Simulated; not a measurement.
# CuTeO2H2Si2Ga2Ca2, r2SCAN: a self-consistent calculation at fixed positions

Program: an electronic-structure code (development build), plane waves with its own PAW datasets. The cell is a stack of two films. It was generated, and needn't be a real material.

## Input

Lengths are in Å, energies in eV and positions fractional. Keys for the starting density, mixing and convergence are left out.

```yaml
crystal:
  lattice:
    - [3.865668, -0.002827, 0.008311]
    - [-1.80044, -3.255709, 0.002548]
    - [0.037886, -0.03467, 17.632691]
  atoms:
    - { symbol: Cu, position: [0.870201, 0.553416, 0.25211] }
    - { symbol: Te, position: [0.640298, 0.982367, 0.103926] }
    - { symbol: O, position: [0.369322, 0.346059, 0.047778] }
    - { symbol: O, position: [0.853924, 0.574161, 0.150035] }
    - { symbol: H, position: [0.822243, 0.923314, 0.394321] }
    - { symbol: H, position: [0.793448, 0.932689, 0.703446] }
    - { symbol: Si, position: [0.117333, 0.598056, 0.551726] }
    - { symbol: Si, position: [0.13646, 0.608346, 0.876075] }
    - { symbol: Ga, position: [0.785796, 0.956452, 0.595464] }
    - { symbol: Ga, position: [0.814717, 0.934433, 0.911403] }
    - { symbol: Ca, position: [0.490794, 0.316203, 0.40978] }
    - { symbol: Ca, position: [0.491359, 0.253509, 0.726484] }
kpoints:
  mp_grid: { grid: [5, 6, 1], shift: [0.0, 0.5, 0.0] }
magnetization:
  spin_polarized: false
scf:
  occupations: { method: fermi_dirac }
  lower_state_search: "off"
hamiltonian:
  pseudopotentials: { kind: paw }
  xc: r2scan
basis:
  ecutwfc: 500
```

## Result

- Free energy: -27292.0699 eV per cell, -2274.3392 eV per atom (its zero depends on the PAW datasets)
- Energy extrapolated to zero smearing: -27291.9899 eV per cell
- Valence electrons: 103
- k-points at the start of the run: 15
- Spin: not polarised

Electrons near each atom are the smooth valence density's integral over a sphere (radii in Å: Cu 1.40, Te 1.40, O 0.95, H 0.66, Si 1.40, Ga 1.40, Ca 1.40). The spheres may overlap, only waves up to 11 Å⁻¹ are summed, and the values aren't ionic charges.

| Atom | Electrons |
|---|---|
| Cu 1 | 18.54 |
| Te 2 | 13.83 |
| O 3 | 5.50 |
| O 4 | 5.72 |
| H 5 | 0.68 |
| H 6 | 0.69 |
| Si 7 | 3.48 |
| Si 8 | 3.51 |
| Ga 9 | 12.45 |
| Ga 10 | 12.29 |
| Ca 11 | 8.41 |
| Ca 12 | 8.42 |

Long-wave Fourier components of the smooth valence density, as its integral over the cell times exp(-iG·r), in electrons:

| h k l | d, Å | Re | Im |
|---|---|---|---|
| 0 0 1 | 17.633 | 10.1 | -12.2 |
| 0 0 2 | 8.816 | -4.05 | -15.6 |
| 0 0 3 | 5.878 | -2.77 | 9.50 |
| 0 0 4 | 4.408 | -11.3 | 1.05 |
| 0 0 5 | 3.526 | -9.68 | -5.92 |
| 1 0 0 | 3.384 | 0.10 | 36.2 |
| 1 0 1 | 3.327 | 8.86 | -2.24 |
| 1 0 -1 | 3.320 | -8.71 | 10.5 |
| 1 -1 0 | 3.264 | 5.33 | -5.70 |
| 0 1 0 | 3.257 | 3.28 | 1.63 |
| 1 -1 1 | 3.210 | -19.0 | 19.2 |
| 1 -1 -1 | 3.208 | 17.3 | -5.94 |
| 0 1 1 | 3.205 | 8.95 | 26.6 |
| 0 1 -1 | 3.201 | -0.56 | -18.0 |

This state isn't known to be the ground state.
